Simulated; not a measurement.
# Ge3La, PBE with spin-orbit coupling: a self-consistent calculation at fixed positions

Program: an electronic-structure code (development build), plane waves with its own PAW datasets. The cell is a known structure type with other elements put in, then strained and with its atoms displaced. It was generated, and needn't be a real material.

## Input

Lengths are in Å, energies in eV and positions fractional. Keys for the starting density, mixing and convergence are left out.

```yaml
crystal:
  lattice:
    - [-0.073305, 3.830626, 3.895556]
    - [3.790271, -0.083251, 3.905502]
    - [3.8133, 3.863601, -0.106281]
  atoms:
    - { symbol: Ge, position: [0.624599, 0.459193, 0.388767] }
    - { symbol: La, position: [0.005197, 0.018057, 0.070668] }
    - { symbol: Ge, position: [0.2508, 0.241505, 0.224376] }
    - { symbol: Ge, position: [0.754164, 0.779221, 0.739227] }
kpoints:
  mp_grid: { grid: [4, 4, 4], shift: [0.0, 0.0, 0.5] }
magnetization:
  noncollinear: true
  spin_orbit: true
scf:
  occupations: { method: fermi_dirac }
hamiltonian:
  pseudopotentials: { kind: paw_fr }
  xc: pbe
basis:
  ecutwfc: 420
```

## Result

- Free energy: -19139.9369 eV per cell, -4784.9842 eV per atom (its zero depends on the PAW datasets)
- Energy extrapolated to zero smearing: -19139.8769 eV per cell
- Valence electrons: 53
- k-points at the start of the run: 32
- Spin: spinor wavefunctions, with every site's spin moment under 0.01 μB

Electrons near each atom are the smooth valence density's integral over a sphere (radii in Å: Ge 1.40, La 1.40). The spheres may overlap, only waves up to 11 Å⁻¹ are summed, and the values aren't ionic charges.

| Atom | Electrons |
|---|---|
| Ge 1 | 12.56 |
| La 2 | 8.23 |
| Ge 3 | 12.67 |
| Ge 4 | 12.59 |

Long-wave Fourier components of the smooth valence density, as its integral over the cell times exp(-iG·r), in electrons:

| h k l | d, Å | Re | Im |
|---|---|---|---|
| 0 0 1 | 4.555 | -1.81 | -10.3 |
| 0 1 0 | 4.521 | -1.85 | -3.88 |
| 1 0 0 | 4.507 | -1.33 | 7.92 |
| 1 1 1 | 4.394 | -10.0 | -5.80 |
| 1 1 0 | 3.951 | -6.54 | -4.63 |
| 1 0 1 | 3.887 | -5.82 | -5.77 |
| 0 1 1 | 3.837 | -10.5 | 4.70 |
| 0 1 -1 | 2.813 | 30.0 | -6.10 |
| 1 0 -1 | 2.788 | 22.2 | -10.1 |
| 1 -1 0 | 2.750 | 26.1 | -6.65 |
| 2 1 1 | 2.731 | 27.9 | -6.82 |
| 1 2 1 | 2.719 | 27.9 | 1.09 |
| 1 1 2 | 2.712 | 24.8 | 6.70 |
| 1 1 -1 | 2.406 | 1.00 | 8.22 |

This state isn't known to be the ground state.
